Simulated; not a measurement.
# Se8Cu4La4, PBE: a self-consistent calculation at fixed positions

Program: an electronic-structure code (development build), plane waves with its own PAW datasets. The cell is a known structure type with other elements put in, then strained and with its atoms displaced. It was generated, and needn't be a real material.

## Input

Lengths are in Å, energies in eV and positions fractional. Keys for the starting density, mixing and convergence are left out.

```yaml
crystal:
  lattice:
    - [6.460278, 0.045388, -0.060244]
    - [0.05027, 7.240567, 0.074775]
    - [-0.912459, 0.065117, 6.924145]
  atoms:
    - { symbol: Se, position: [0.088647, 0.379611, 0.291629] }
    - { symbol: Se, position: [0.891991, 0.89773, 0.2101] }
    - { symbol: Se, position: [0.903869, 0.622999, 0.725737] }
    - { symbol: Se, position: [0.114477, 0.097652, 0.777906] }
    - { symbol: Cu, position: [0.084709, 0.663514, 0.053147] }
    - { symbol: Cu, position: [0.933577, 0.150444, 0.451216] }
    - { symbol: Cu, position: [0.909944, 0.337235, 0.941668] }
    - { symbol: Cu, position: [0.068505, 0.848242, 0.541152] }
    - { symbol: La, position: [0.275819, 0.032881, 0.190744] }
    - { symbol: La, position: [0.711947, 0.543526, 0.296763] }
    - { symbol: La, position: [0.675329, 0.957881, 0.812503] }
    - { symbol: La, position: [0.29636, 0.44961, 0.708868] }
    - { symbol: Se, position: [0.592174, 0.268069, 0.015547] }
    - { symbol: Se, position: [0.422942, 0.766745, 0.492431] }
    - { symbol: Se, position: [0.438599, 0.737667, 0.006182] }
    - { symbol: Se, position: [0.558576, 0.231182, 0.466646] }
kpoints:
  mp_grid: { grid: [3, 3, 3], shift: [0.0, 0.0, 0.0] }
magnetization:
  spin_polarized: false
scf:
  occupations: { method: fermi_dirac }
  lower_state_search: "off"
hamiltonian:
  pseudopotentials: { kind: paw }
  xc: pbe
basis:
  ecutwfc: 420
```

## Result

- Free energy: -95271.6183 eV per cell, -5954.4761 eV per atom (its zero depends on the PAW datasets)
- Energy extrapolated to zero smearing: -95271.6175 eV per cell
- Valence electrons: 248
- k-points at the start of the run: 14
- Spin: not polarised

Electrons near each atom are the smooth valence density's integral over a sphere (radii in Å: Se 1.40, Cu 1.40, La 1.40). The spheres may overlap, only waves up to 11 Å⁻¹ are summed, and the values aren't ionic charges.

| Atom | Electrons |
|---|---|
| Se 1 | 15.35 |
| Se 2 | 15.35 |
| Se 3 | 15.28 |
| Se 4 | 15.27 |
| Cu 5 | 18.66 |
| Cu 6 | 18.83 |
| Cu 7 | 18.72 |
| Cu 8 | 18.78 |
| La 9 | 8.42 |
| La 10 | 8.39 |
| La 11 | 8.35 |
| La 12 | 8.27 |
| Se 13 | 15.39 |
| Se 14 | 15.27 |
| Se 15 | 15.37 |
| Se 16 | 15.25 |

Long-wave Fourier components of the smooth valence density, as the integral over the cell of the density times exp(-iG·r), in electrons:

| h k l | d, Å | Re | Im |
|---|---|---|---|
| 0 1 0 | 7.239 | 5.63 | 0.85 |
| 0 0 1 | 6.914 | 1.42 | -5.52 |
| 1 0 0 | 6.396 | 47.3 | 0.69 |
| 1 0 -1 | 5.062 | -5.33 | 3.57 |
| 0 1 1 | 5.053 | -26.1 | 0.81 |
| 0 1 -1 | 4.949 | -20.8 | 2.37 |
| 1 1 0 | 4.833 | 24.8 | -3.09 |
| 1 -1 0 | 4.754 | -20.3 | -2.24 |
| 1 0 1 | 4.398 | -0.57 | 7.14 |
| 1 -1 -1 | 4.152 | -31.6 | -1.63 |
| 1 1 -1 | 4.144 | -24.1 | 3.89 |
| 1 1 1 | 3.801 | -7.87 | -4.93 |
| 1 -1 1 | 3.718 | -17.3 | 1.24 |
| 0 2 0 | 3.619 | -45.5 | 1.71 |

This state isn't known to be the ground state.
